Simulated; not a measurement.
# MoNi4, PBE: a self-consistent calculation at fixed positions

Program: an electronic-structure code (development build), plane waves with its own PAW datasets. The cell matches entry 1523776 of the Crystallography Open Database, at 1.041 times its volume per atom.

## Input

Lengths are in Å, energies in eV and positions fractional. Keys for the starting density, mixing and convergence are left out.

```yaml
crystal:
  lattice:
    - [0.0, 0.0, 3.612251]
    - [2.89872, -2.89872, 1.806126]
    - [2.89872, 2.89872, -1.806126]
  atoms:
    - { symbol: Mo, position: [0.0, 0.0, 0.0] }
    - { symbol: Ni, position: [0.4, 0.8, 0.6] }
    - { symbol: Ni, position: [0.2, 0.4, 0.8] }
    - { symbol: Ni, position: [0.6, 0.2, 0.4] }
    - { symbol: Ni, position: [0.8, 0.6, 0.2] }
kpoints:
  mp_grid: { grid: [6, 5, 5], shift: [0.0, 0.0, 0.0] }
magnetization:
  spin_polarized: false
scf:
  occupations: { method: fermi_dirac }
  lower_state_search: "off"
hamiltonian:
  pseudopotentials: { kind: paw }
  xc: pbe
basis:
  ecutwfc: 420
```

## Result

- Free energy: -28315.3900 eV per cell, -5663.0780 eV per atom (its zero depends on the PAW datasets)
- Energy extrapolated to zero smearing: -28315.2985 eV per cell
- Valence electrons: 86
- k-points at the start of the run: 76
- Spin: not polarised

Electrons near each atom are the smooth valence density's integral over a sphere (radii in Å: Mo 1.40, Ni 1.38). The spheres may overlap, only waves up to 11 Å⁻¹ are summed, and the values aren't ionic charges.

| Atom | Electrons |
|---|---|
| Mo 1 | 12.82 |
| Ni 2 | 17.93 |
| Ni 3 | 17.93 |
| Ni 4 | 17.93 |
| Ni 5 | 17.93 |

Long-wave Fourier components of the smooth valence density, as its integral over the cell times exp(-iG·r), in electrons:

| h k l | d, Å | Re | Im |
|---|---|---|---|
| 0 0 1 | 4.099 | -5.39 | 0.00 |
| 0 1 0 | 4.099 | -5.39 | 0.00 |
| 1 0 0 | 3.066 | -5.93 | 0.00 |
| 1 0 -1 | 3.066 | -5.93 | 0.00 |
| 1 1 0 | 3.066 | -5.93 | 0.00 |
| 1 1 -1 | 3.066 | -5.93 | 0.00 |
| 0 1 -1 | 2.899 | -6.03 | 0.00 |
| 0 1 1 | 2.899 | -6.03 | 0.00 |
| 1 0 1 | 2.106 | 48.2 | 0.00 |
| 1 -1 0 | 2.106 | -6.16 | 0.00 |
| 1 1 1 | 2.106 | -6.16 | 0.00 |
| 1 1 -2 | 2.106 | 48.2 | 0.00 |
| 1 2 -1 | 2.106 | -6.16 | 0.00 |
| 1 -1 -1 | 2.106 | 48.2 | 0.00 |

This state isn't known to be the ground state.
